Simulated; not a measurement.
# Ir4Y2Fe2AlB2, PBEsol: a self-consistent calculation at fixed positions

Program: an electronic-structure code (development build), plane waves with its own PAW datasets. The cell is a stack of two films. It was generated, and needn't be a real material.

## Input

Lengths are in Å, energies in eV and positions fractional. Keys for the starting density, mixing and convergence are left out.

```yaml
crystal:
  lattice:
    - [4.73664, 0.032956, -0.022624]
    - [-1.900582, -5.15893, 0.109943]
    - [-0.034647, -0.142629, 7.230976]
  atoms:
    - { symbol: Ir, position: [0.193278, 0.562904, 0.495048] }
    - { symbol: Ir, position: [0.702248, 0.064863, 0.502042] }
    - { symbol: Ir, position: [0.200143, 0.057598, 0.493987] }
    - { symbol: Ir, position: [0.024079, 0.219405, 0.18015] }
    - { symbol: "Y", position: [0.366211, 0.883458, 0.115612] }
    - { symbol: "Y", position: [0.702301, 0.563584, 0.272388] }
    - { symbol: Fe, position: [0.06412, 0.682026, 0.776441] }
    - { symbol: Fe, position: [0.226029, 0.254565, 0.846468] }
    - { symbol: Al, position: [0.661663, 0.971874, 0.824634] }
    - { symbol: B, position: [0.551805, 0.582751, 0.753914] }
    - { symbol: B, position: [0.74233, 0.408127, 0.859732] }
kpoints:
  mp_grid: { grid: [4, 4, 3], shift: [0.0, 0.5, 0.0] }
magnetization:
  spin_polarized: false
scf:
  occupations: { method: fermi_dirac }
  lower_state_search: "off"
hamiltonian:
  pseudopotentials: { kind: paw }
  xc: pbesol
basis:
  ecutwfc: 420
```

## Result

- Free energy: -64510.2183 eV per cell, -5864.5653 eV per atom (its zero depends on the PAW datasets)
- Energy extrapolated to zero smearing: -64510.0407 eV per cell
- Valence electrons: 131
- k-points at the start of the run: 24
- Spin: not polarised

Electrons near each atom are the smooth valence density's integral over a sphere (radii in Å: Ir 1.40, Y 1.40, Fe 1.40, Al 1.40, B 1.15). The spheres may overlap, only waves up to 11 Å⁻¹ are summed, and the values aren't ionic charges.

| Atom | Electrons |
|---|---|
| Ir 1 | 16.02 |
| Ir 2 | 16.27 |
| Ir 3 | 16.23 |
| Ir 4 | 15.92 |
| Y 5 | 9.11 |
| Y 6 | 8.97 |
| Fe 7 | 16.17 |
| Fe 8 | 15.76 |
| Al 9 | 2.62 |
| B 10 | 2.90 |
| B 11 | 3.01 |

Long-wave Fourier components of the smooth valence density, as its integral over the cell times exp(-iG·r), in electrons:

| h k l | d, Å | Re | Im |
|---|---|---|---|
| 0 0 1 | 7.227 | -20.1 | 3.43 |
| 0 1 0 | 5.143 | 5.79 | -11.3 |
| 1 0 0 | 4.433 | 22.2 | -27.5 |
| 0 1 1 | 4.270 | -14.3 | -10.6 |
| 1 -1 0 | 4.159 | -3.57 | 8.00 |
| 0 1 -1 | 4.114 | -0.73 | 3.12 |
| 1 0 1 | 3.787 | 13.3 | 3.94 |
| 1 0 -1 | 3.771 | -12.4 | -5.44 |
| 1 -1 -1 | 3.648 | -1.62 | -2.38 |
| 0 0 2 | 3.613 | 3.01 | 6.42 |
| 1 -1 1 | 3.563 | 20.4 | -5.80 |
| 0 1 2 | 3.013 | 21.9 | -14.9 |
| 0 1 -2 | 2.903 | 15.2 | 4.08 |
| 1 1 0 | 2.892 | -9.30 | -1.66 |

This state isn't known to be the ground state.
